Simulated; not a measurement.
# Fe2Br2O6N6, PBEsol: a self-consistent calculation at fixed positions

Program: an electronic-structure code (development build), plane waves with its own PAW datasets. The cell is a known structure type with other elements put in, at an estimated volume. It was generated, and needn't be a real material.

## Input

Lengths are in Å, energies in eV and positions fractional. Keys for the starting density, mixing and convergence are left out.

```yaml
crystal:
  lattice:
    - [7.405475, 0.0, 0.0]
    - [-3.702738, 6.413331, 0.0]
    - [0.0, 0.0, 6.238587]
  atoms:
    - { symbol: Fe, position: [0.6667, 0.3333, 0.28987] }
    - { symbol: Fe, position: [0.3334, 0.6667, 0.78987] }
    - { symbol: Br, position: [0.6667, 0.3333, 0.6626] }
    - { symbol: Br, position: [0.3334, 0.6667, 0.1626] }
    - { symbol: O, position: [0.8637, 0.7274, 0.0581] }
    - { symbol: O, position: [0.1363, 0.8637, 0.5581] }
    - { symbol: O, position: [0.2726, 0.1363, 0.0581] }
    - { symbol: O, position: [0.1363, 0.2726, 0.5581] }
    - { symbol: O, position: [0.8637, 0.1363, 0.0581] }
    - { symbol: O, position: [0.7274, 0.8637, 0.5581] }
    - { symbol: "N", position: [0.7935, 0.5869, 0.1828] }
    - { symbol: "N", position: [0.2066, 0.7935, 0.6828] }
    - { symbol: "N", position: [0.4131, 0.2066, 0.1828] }
    - { symbol: "N", position: [0.2065, 0.4131, 0.6828] }
    - { symbol: "N", position: [0.7934, 0.2065, 0.1828] }
    - { symbol: "N", position: [0.5869, 0.7934, 0.6828] }
kpoints:
  mp_grid: { grid: [3, 3, 3], shift: [0.0, 0.0, 0.0] }
magnetization:
  spin_polarized: false
scf:
  occupations: { method: fermi_dirac }
  lower_state_search: "off"
hamiltonian:
  pseudopotentials: { kind: paw }
  xc: pbesol
basis:
  ecutwfc: 420
```

## Result

- Free energy: -19995.8498 eV per cell, -1249.7406 eV per atom (its zero depends on the PAW datasets)
- Energy extrapolated to zero smearing: -19995.8428 eV per cell
- Valence electrons: 112
- k-points at the start of the run: 14
- Spin: not polarised

Electrons near each atom are the smooth valence density's integral over a sphere (radii in Å: Fe 1.40, Br 1.40, O 0.95, N 1.02). The spheres may overlap, only waves up to 11 Å⁻¹ are summed, and the values aren't ionic charges.

| Atom | Electrons |
|---|---|
| Fe 1 | 17.12 |
| Fe 2 | 17.12 |
| Br 3 | 6.11 |
| Br 4 | 6.11 |
| O 5 | 5.92 |
| O 6 | 5.91 |
| O 7 | 5.92 |
| O 8 | 5.92 |
| O 9 | 5.92 |
| O 10 | 5.92 |
| N 11 | 5.53 |
| N 12 | 5.53 |
| N 13 | 5.53 |
| N 14 | 5.53 |
| N 15 | 5.53 |
| N 16 | 5.53 |

Long-wave Fourier components of the smooth valence density, as its integral over the cell times exp(-iG·r), in electrons:

| h k l | d, Å | Re | Im |
|---|---|---|---|
| 0 1 0 | 6.413 | -10.4 | 0.00 |
| 1 -1 0 | 6.413 | -10.4 | 0.01 |
| 1 0 0 | 6.413 | -10.4 | 0.01 |
| 0 1 1 | 4.472 | -27.7 | 0.56 |
| 0 1 -1 | 4.472 | 27.7 | 0.56 |
| 1 -1 1 | 4.472 | -27.7 | 0.56 |
| 1 -1 -1 | 4.472 | 27.7 | 0.55 |
| 1 0 1 | 4.472 | 27.7 | -0.56 |
| 1 0 -1 | 4.472 | -27.7 | -0.55 |
| 1 -2 0 | 3.703 | 23.4 | -0.01 |
| 1 1 0 | 3.703 | 23.4 | -0.01 |
| 2 -1 0 | 3.703 | 23.4 | -0.02 |
| 0 2 0 | 3.207 | -34.2 | 0.00 |
| 2 -2 0 | 3.207 | -34.1 | 0.01 |

This state isn't known to be the ground state.
